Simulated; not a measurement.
# Cu2Sc2O4, r2SCAN +U: a self-consistent calculation at fixed positions

Program: an electronic-structure code (development build), plane waves with its own PAW datasets. The cell matches entry 4000157 of the Crystallography Open Database, at 1.008 times its volume per atom.

## Input

Lengths are in Å, energies in eV and positions fractional. Keys for the starting density, mixing and convergence are left out.

```yaml
crystal:
  lattice:
    - [3.22508775, 0.0, 0.0]
    - [-1.61254388, 2.79301042, 0.0]
    - [0.0, 0.0, 11.4401723]
  atoms:
    - { symbol: Cu, position: [0.3333, 0.6667, 0.25] }
    - { symbol: Cu, position: [0.6666, 0.3333, 0.75] }
    - { symbol: Sc, position: [0.0, 0.0, 0.0] }
    - { symbol: Sc, position: [0.0, 0.0, 0.5] }
    - { symbol: O, position: [0.3333, 0.6667, 0.08941] }
    - { symbol: O, position: [0.6666, 0.3333, 0.58941] }
    - { symbol: O, position: [0.3333, 0.6667, 0.41059] }
    - { symbol: O, position: [0.6667, 0.3334, 0.91059] }
kpoints:
  mp_grid: { grid: [6, 6, 2], shift: [0.0, 0.0, 0.5] }
magnetization:
  spin_polarized: false
scf:
  occupations: { method: fermi_dirac }
hamiltonian:
  pseudopotentials: { kind: paw }
  xc: r2scan
  hubbard:
    projectors: all-electron-ortho-atomic
    sites: [{ species: Cu, l: d, u_eff: 5.56 }]
basis:
  ecutwfc: 500
```

## Result

- Free energy: -19826.9220 eV per cell, -2478.3653 eV per atom (its zero depends on the PAW datasets)
- Energy extrapolated to zero smearing: -19826.9220 eV per cell
- Valence electrons: 84
- k-points at the start of the run: 36
- Spin: not polarised

Electrons near each atom are the smooth valence density's integral over a sphere (radii in Å: Cu 1.40, Sc 1.40, O 0.95). The spheres may overlap, only waves up to 11 Å⁻¹ are summed, and the values aren't ionic charges.

| Atom | Electrons |
|---|---|
| Cu 1 | 19.02 |
| Cu 2 | 19.02 |
| Sc 3 | 9.89 |
| Sc 4 | 9.89 |
| O 5 | 5.80 |
| O 6 | 5.80 |
| O 7 | 5.80 |
| O 8 | 5.80 |

Eigenvalues of the Hubbard occupation matrices (for one spin):

- Cu 1 3d: 0.89 1.00 1.00 1.00 1.00
- Cu 2 3d: 0.89 1.00 1.00 1.00 1.00

Long-wave Fourier components of the smooth valence density, as its integral over the cell times exp(-iG·r), in electrons:

| h k l | d, Å | Re | Im |
|---|---|---|---|
| 0 0 2 | 5.720 | -7.14 | 0.00 |
| 0 0 4 | 2.860 | 29.8 | 0.00 |
| 0 1 0 | 2.793 | -11.0 | 0.00 |
| 1 -1 0 | 2.793 | -11.0 | -0.01 |
| 1 0 0 | 2.793 | -11.0 | -0.01 |
| 0 1 1 | 2.713 | 31.9 | 0.00 |
| 0 1 -1 | 2.713 | -31.9 | 0.00 |
| 1 -1 1 | 2.713 | 31.9 | 0.01 |
| 1 -1 -1 | 2.713 | -31.9 | -0.01 |
| 1 0 1 | 2.713 | -31.8 | -0.01 |
| 1 0 -1 | 2.713 | 31.9 | 0.01 |
| 0 1 2 | 2.510 | 20.5 | 0.00 |
| 0 1 -2 | 2.510 | 20.5 | 0.00 |
| 1 -1 2 | 2.510 | 20.6 | 0.00 |

This state isn't known to be the ground state.
